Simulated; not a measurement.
# Zn2F4, r2SCAN: a self-consistent calculation at fixed positions

Program: an electronic-structure code (development build), plane waves with its own PAW datasets. The cell is a crystal's, with a point defect. It was generated, and needn't be a real material.

## Input

Lengths are in Å, energies in eV and positions fractional. Keys for the starting density, mixing and convergence are left out.

```yaml
crystal:
  lattice:
    - [4.416248, 0.01635, 0.006397]
    - [0.01635, 4.658194, 0.046447]
    - [0.004262, 0.030944, 3.050018]
  atoms:
    - { symbol: Zn, position: [0.985583, 0.99748, 0.021623] }
    - { symbol: F, position: [0.546055, 0.481725, 0.443789] }
    - { symbol: F, position: [0.373403, 0.268278, 0.006932] }
    - { symbol: Zn, position: [0.188055, 0.78199, 0.51089] }
    - { symbol: F, position: [0.692894, 0.706544, 0.946689] }
    - { symbol: F, position: [0.773816, 0.194579, 0.525445] }
kpoints:
  mp_grid: { grid: [4, 4, 6], shift: [0.0, 0.5, 0.0] }
magnetization:
  spin_polarized: false
scf:
  occupations: { method: fermi_dirac }
  lower_state_search: "off"
hamiltonian:
  pseudopotentials: { kind: paw }
  xc: r2scan
basis:
  ecutwfc: 500
```

## Result

- Free energy: -9880.6576 eV per cell, -1646.7763 eV per atom (its zero depends on the PAW datasets)
- Energy extrapolated to zero smearing: -9880.6110 eV per cell
- Valence electrons: 52
- k-points at the start of the run: 48
- Spin: not polarised

Electrons near each atom are the smooth valence density's integral over a sphere (radii in Å: Zn 1.40, F 0.96). The spheres may overlap, only waves up to 11 Å⁻¹ are summed, and the values aren't ionic charges.

| Atom | Electrons |
|---|---|
| Zn 1 | 12.30 |
| F 2 | 6.63 |
| F 3 | 6.62 |
| Zn 4 | 11.55 |
| F 5 | 6.69 |
| F 6 | 6.73 |

Long-wave Fourier components of the smooth valence density, as its integral over the cell times exp(-iG·r), in electrons:

| h k l | d, Å | Re | Im |
|---|---|---|---|
| 0 1 0 | 4.657 | 5.55 | 3.12 |
| 1 0 0 | 4.416 | 1.93 | 1.10 |
| 1 1 0 | 3.216 | 20.0 | 3.72 |
| 1 -1 0 | 3.193 | 11.8 | -6.81 |
| 0 0 1 | 3.050 | 0.14 | 0.00 |
| 0 1 1 | 2.575 | 5.41 | -1.99 |
| 0 1 -1 | 2.528 | 8.70 | -3.17 |
| 1 0 1 | 2.513 | 1.74 | 2.85 |
| 1 0 -1 | 2.506 | 4.56 | 1.94 |
| 0 2 0 | 2.329 | -6.88 | -0.04 |
| 1 1 1 | 2.231 | -14.0 | -2.09 |
| 1 -1 -1 | 2.219 | 21.0 | 3.46 |
| 2 0 0 | 2.208 | -2.08 | -3.31 |
| 1 1 -1 | 2.196 | -14.9 | 2.55 |

This state isn't known to be the ground state.
